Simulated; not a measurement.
# Pd2Bi4, PBE with spin-orbit coupling: a self-consistent calculation at fixed positions

Program: an electronic-structure code (development build), plane waves with its own PAW datasets. The cell is a known structure type with other elements put in, at an estimated volume. It was generated, and needn't be a real material.

## Input

Lengths are in Å, energies in eV and positions fractional. Keys for the starting density, mixing and convergence are left out.

```yaml
crystal:
  lattice:
    - [0.0, 4.106746, 0.0]
    - [6.507326, -2.053373, 0.0]
    - [1.067794, 0.0, -5.499346]
  atoms:
    - { symbol: Pd, position: [0.23124, 0.46248, 0.6517], spin: 1, spin_axis: [0.19061, 0.0, -0.98167] }
    - { symbol: Pd, position: [0.76876, 0.53752, 0.3483], spin: 1, spin_axis: [0.19061, 0.0, -0.98167] }
    - { symbol: Bi, position: [0.41717, 0.83434, 0.3019] }
    - { symbol: Bi, position: [0.58283, 0.16566, 0.6981] }
    - { symbol: Bi, position: [0.15928, 0.31856, 0.17996] }
    - { symbol: Bi, position: [0.84072, 0.68144, 0.82004] }
kpoints:
  mp_grid: { grid: [5, 3, 4], shift: [0.5, 0.0, 0.5] }
magnetization:
  noncollinear: true
  spin_orbit: true
scf:
  occupations: { method: methfessel_paxton, width: 0.0155 }
hamiltonian:
  pseudopotentials: { kind: paw_fr }
  xc: pbe
basis:
  ecutwfc: 420
```

## Result

- Free energy: -63704.1504 eV per cell, -10617.3584 eV per atom (its zero depends on the PAW datasets)
- Energy extrapolated to zero smearing: -63704.1504 eV per cell
- Valence electrons: 96
- k-points at the start of the run: 30
- Spin: spinor wavefunctions, with every site's spin moment under 0.01 μB

Electrons near each atom are the smooth valence density's integral over a sphere (radii in Å: Pd 1.40, Bi 1.40). The spheres may overlap, only waves up to 11 Å⁻¹ are summed, and the values aren't ionic charges.

| Atom | Electrons |
|---|---|
| Pd 1 | 17.54 |
| Pd 2 | 17.54 |
| Bi 3 | 12.89 |
| Bi 4 | 12.89 |
| Bi 5 | 12.89 |
| Bi 6 | 12.89 |

Long-wave Fourier components of the smooth valence density, as its integral over the cell times exp(-iG·r), in electrons:

| h k l | d, Å | Re | Im |
|---|---|---|---|
| 0 1 0 | 6.388 | -29.3 | 0.00 |
| 0 0 1 | 5.499 | -15.6 | 0.00 |
| 0 1 1 | 4.627 | 14.7 | 0.00 |
| 1 0 0 | 3.910 | -3.30 | 0.00 |
| 1 -1 0 | 3.910 | -3.30 | 0.00 |
| 0 1 -1 | 3.823 | 3.56 | 0.00 |
| 1 0 1 | 3.278 | 6.00 | 0.00 |
| 1 -1 -1 | 3.278 | 5.99 | 0.00 |
| 0 2 0 | 3.194 | 2.60 | 0.00 |
| 1 0 -1 | 3.102 | 7.45 | 0.00 |
| 1 -1 1 | 3.102 | 7.45 | 0.00 |
| 0 2 1 | 3.024 | 1.40 | 0.00 |
| 1 1 0 | 2.956 | -23.5 | 0.00 |
| 1 -2 0 | 2.956 | -23.5 | 0.00 |

This state isn't known to be the ground state.
